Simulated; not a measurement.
# Gd3In3Au3, a composed functional: a self-consistent calculation at fixed positions

Program: an electronic-structure code (development build), plane waves with its own PAW datasets. The cell is strained, with displaced atoms. It was generated, and needn't be a real material.

## Input

Lengths are in Å, energies in eV and positions fractional. Keys for the starting density, mixing and convergence are left out.

```yaml
crystal:
  lattice:
    - [3.916121, 6.82977, -5.3e-05]
    - [-3.934205, 6.840211, 0.039699]
    - [-0.020623, 0.011875, 4.02819]
  atoms:
    - { symbol: Gd, position: [0.580122, 0.419487, 0.493515] }
    - { symbol: Gd, position: [0.406988, 0.001665, 0.512099] }
    - { symbol: Gd, position: [0.99764, 0.586679, 0.497116] }
    - { symbol: In, position: [0.243937, 0.747925, 0.989782] }
    - { symbol: In, position: [0.749765, 0.003441, 0.000628] }
    - { symbol: In, position: [0.002847, 0.241895, 0.997396] }
    - { symbol: Au, position: [0.336892, 0.340099, 0.990119] }
    - { symbol: Au, position: [0.661829, 0.668542, 0.016237] }
    - { symbol: Au, position: [0.998567, 0.998686, 0.489204] }
kpoints:
  mp_grid: { grid: [3, 3, 5], shift: [0.0, 0.0, 0.5] }
magnetization:
  spin_polarized: false
scf:
  occupations: { method: fermi_dirac }
  lower_state_search: "off"
hamiltonian:
  pseudopotentials: { kind: paw }
  xc: { exchange: { rpw86: 0.11, b88: 0.89 }, correlation: pbesol }
basis:
  ecutwfc: 420
```

## Result

- Free energy: -84639.9132 eV per cell, -9404.4348 eV per atom (its zero depends on the PAW datasets)
- Energy extrapolated to zero smearing: -84638.6827 eV per cell
- Valence electrons: 150
- k-points at the start of the run: 23
- Spin: not polarised

Electrons near each atom are the smooth valence density's integral over a sphere (radii in Å: Gd 1.40, In 1.40, Au 1.40). The spheres may overlap, only waves up to 11 Å⁻¹ are summed, and the values aren't ionic charges.

| Atom | Electrons |
|---|---|
| Gd 1 | 15.85 |
| Gd 2 | 15.83 |
| Gd 3 | 15.83 |
| In 4 | 11.56 |
| In 5 | 11.54 |
| In 6 | 11.54 |
| Au 7 | 17.91 |
| Au 8 | 17.90 |
| Au 9 | 18.00 |

Long-wave Fourier components of the smooth valence density, as its integral over the cell times exp(-iG·r), in electrons:

| h k l | d, Å | Re | Im |
|---|---|---|---|
| 1 1 0 | 6.835 | 2.20 | 0.70 |
| 0 1 0 | 6.815 | -0.12 | 0.75 |
| 1 0 0 | 6.800 | -0.14 | -0.98 |
| 0 0 1 | 4.028 | 3.73 | -0.61 |
| 1 2 0 | 3.945 | 17.3 | -7.64 |
| 2 1 0 | 3.936 | 17.1 | 5.64 |
| 1 -1 0 | 3.925 | 19.2 | -5.58 |
| 0 1 1 | 3.486 | -7.84 | 0.55 |
| 1 1 1 | 3.479 | -9.31 | -0.19 |
| 1 0 -1 | 3.475 | -12.9 | 1.29 |
| 1 1 -1 | 3.461 | -6.97 | 2.02 |
| 1 0 1 | 3.457 | -6.54 | -0.69 |
| 0 1 -1 | 3.450 | -10.5 | -1.04 |
| 2 2 0 | 3.417 | 11.8 | 2.30 |

This state isn't known to be the ground state.
